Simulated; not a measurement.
# WAg2S4Ba, PBE +U with spin-orbit coupling: a self-consistent calculation at fixed positions

Program: an electronic-structure code (development build), plane waves with its own PAW datasets. The cell is a known structure type with other elements put in, at an estimated volume. It was generated, and needn't be a real material.

## Input

Lengths are in Å, energies in eV and positions fractional. Keys for the starting density, mixing and convergence are left out.

```yaml
crystal:
  lattice:
    - [-3.44165, 3.44165, 4.040965]
    - [3.44165, -3.44165, 4.040965]
    - [3.44165, 3.44165, -4.040965]
  atoms:
    - { symbol: W, position: [0.5, 0.5, 0.0], spin: 1, spin_axis: [0.54404, 0.54404, -0.63878] }
    - { symbol: Ag, position: [0.75, 0.25, 0.5] }
    - { symbol: Ag, position: [0.25, 0.75, 0.5] }
    - { symbol: S, position: [0.5323, 0.5323, 0.3766] }
    - { symbol: S, position: [0.4677, 0.8443, 0.0] }
    - { symbol: S, position: [0.1557, 0.1557, 0.6234] }
    - { symbol: S, position: [0.8443, 0.4677, 0.0] }
    - { symbol: Ba, position: [0.0, 0.0, 0.0] }
kpoints:
  mp_grid: { grid: [4, 4, 4], shift: [0.0, 0.0, 0.0] }
magnetization:
  noncollinear: true
  spin_orbit: true
scf:
  occupations: { method: methfessel_paxton, width: 0.1539 }
hamiltonian:
  pseudopotentials: { kind: paw_fr }
  xc: pbe
  hubbard:
    projectors: all-electron-ortho-atomic
    sites: [{ species: W, l: d, u_eff: 1.3 }]
basis:
  ecutwfc: 420
```

## Result

- Free energy: -35161.2272 eV per cell, -4395.1534 eV per atom (its zero depends on the PAW datasets)
- Energy extrapolated to zero smearing: -35161.2279 eV per cell
- Valence electrons: 86
- k-points at the start of the run: 36
- Spin: spinor wavefunctions
- Total spin moment of the cell: about (0.0, 0.0, -1.6) μB

Electrons near each atom are the smooth valence density's integral over a sphere (radii in Å: W 1.40, Ag 1.40, S 1.32, Ba 1.40). The spheres may overlap, only waves up to 11 Å⁻¹ are summed, and the values aren't ionic charges. The spin moments are the program's own, under a smooth weight round each atom that overlaps its neighbours', so an atom can show some of a neighbour's spin and they needn't add up to the total.

| Atom | Electrons | Spin moment (x, y, z), μB |
|---|---|---|
| W 1 | 12.90 | 0.01, 0.01, -0.74 |
| Ag 2 | 17.98 | 0.00, 0.00, -0.02 |
| Ag 3 | 17.98 | 0.00, 0.00, -0.02 |
| S 4 | 5.51 | 0.00, 0.00, -0.06 |
| S 5 | 5.51 | 0.00, 0.00, -0.06 |
| S 6 | 5.51 | 0.00, 0.00, -0.06 |
| S 7 | 5.51 | 0.00, 0.00, -0.06 |
| Ba 8 | 7.33 | 0.00, 0.00, -0.02 |

Eigenvalues of the Hubbard occupation matrices (spin and orbital together):

- W 1 5d: 0.28 0.36 0.37 0.39 0.39 0.43 0.44 0.45 0.82 0.92

Long-wave Fourier components of the smooth valence density, as its integral over the cell times exp(-iG·r), in electrons:

| h k l | d, Å | Re | Im |
|---|---|---|---|
| 1 0 -1 | 5.240 | -8.31 | 0.00 |
| 0 1 0 | 5.240 | -8.31 | 0.00 |
| 0 1 -1 | 5.240 | -8.31 | 0.00 |
| 1 0 0 | 5.240 | -8.31 | 0.00 |
| 1 -1 0 | 4.867 | -12.6 | 0.00 |
| 0 0 1 | 4.867 | -12.6 | 0.00 |
| 1 1 -1 | 4.041 | -21.0 | 0.00 |
| 1 -1 -1 | 3.442 | 31.0 | 0.00 |
| 1 -1 1 | 3.442 | 31.0 | 0.00 |
| 0 2 -1 | 3.109 | 36.5 | 8.94 |
| 1 1 0 | 3.109 | 36.5 | -8.94 |
| 1 1 -2 | 3.109 | 36.5 | -8.94 |
| 2 0 -1 | 3.109 | 36.5 | 8.94 |
| 0 1 1 | 2.877 | -2.34 | 5.37 |

This state isn't known to be the ground state.
